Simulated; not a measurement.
# O6NiReAs2, a composed functional: a self-consistent calculation at fixed positions

Program: an electronic-structure code (development build), plane waves with its own PAW datasets. The cell is a known structure type with other elements put in, at an estimated volume. It was generated, and needn't be a real material.

## Input

Lengths are in Å, energies in eV and positions fractional. Keys for the starting density, mixing and convergence are left out.

```yaml
crystal:
  lattice:
    - [0.0, 5.26089033, 0.0]
    - [5.26089033, 0.0, 0.0]
    - [2.63044567, 2.63044567, -3.74252803]
  atoms:
    - { symbol: O, position: [0.2426, 0.2426, 0.5148] }
    - { symbol: O, position: [0.7574, 0.7574, 0.4852] }
    - { symbol: Ni, position: [0.5, 0.5, 0.0] }
    - { symbol: Re, position: [0.0, 0.0, 0.0] }
    - { symbol: As, position: [0.75, 0.25, 0.5] }
    - { symbol: As, position: [0.25, 0.75, 0.5] }
    - { symbol: O, position: [0.2187, 0.2689, 0.0] }
    - { symbol: O, position: [0.2689, 0.7813, 0.0] }
    - { symbol: O, position: [0.7813, 0.7311, 0.0] }
    - { symbol: O, position: [0.7311, 0.2187, 0.0] }
kpoints:
  mp_grid: { grid: [4, 4, 5], shift: [0.0, 0.0, 0.5] }
magnetization:
  spin_polarized: false
scf:
  occupations: { method: fermi_dirac }
  lower_state_search: "off"
hamiltonian:
  pseudopotentials: { kind: paw }
  xc: { exchange: r2scan, correlation: pbesol }
basis:
  ecutwfc: 500
```

## Result

- Free energy: -29891.1628 eV per cell, -2989.1163 eV per atom (its zero depends on the PAW datasets)
- Energy extrapolated to zero smearing: -29891.0175 eV per cell
- Valence electrons: 99
- k-points at the start of the run: 42
- Spin: not polarised

Electrons near each atom are the smooth valence density's integral over a sphere (radii in Å: O 0.95, Ni 1.38, Re 1.40, As 1.40). The spheres may overlap, only waves up to 11 Å⁻¹ are summed, and the values aren't ionic charges.

| Atom | Electrons |
|---|---|
| O 1 | 5.82 |
| O 2 | 5.82 |
| Ni 3 | 18.61 |
| Re 4 | 15.94 |
| As 5 | 13.48 |
| As 6 | 13.48 |
| O 7 | 5.83 |
| O 8 | 5.83 |
| O 9 | 5.83 |
| O 10 | 5.83 |

Long-wave Fourier components of the smooth valence density, as its integral over the cell times exp(-iG·r), in electrons:

| h k l | d, Å | Re | Im |
|---|---|---|---|
| 0 1 0 | 4.304 | -3.40 | 0.00 |
| 1 0 0 | 4.304 | -3.40 | 0.00 |
| 0 1 1 | 4.304 | -3.40 | 0.00 |
| 1 0 1 | 4.304 | -3.40 | 0.00 |
| 0 0 1 | 3.743 | 12.0 | 0.00 |
| 1 -1 0 | 3.720 | 11.6 | 0.00 |
| 1 1 1 | 3.720 | 11.6 | 0.00 |
| 1 1 0 | 2.638 | 29.2 | 0.00 |
| 1 -1 1 | 2.638 | 29.2 | 0.00 |
| 1 -1 -1 | 2.638 | 29.2 | 0.00 |
| 1 1 2 | 2.638 | 29.2 | 0.00 |
| 0 2 1 | 2.630 | 30.3 | 0.00 |
| 2 0 1 | 2.630 | 30.3 | 0.00 |
| 0 1 -1 | 2.254 | -6.31 | 0.00 |

This state isn't known to be the ground state.
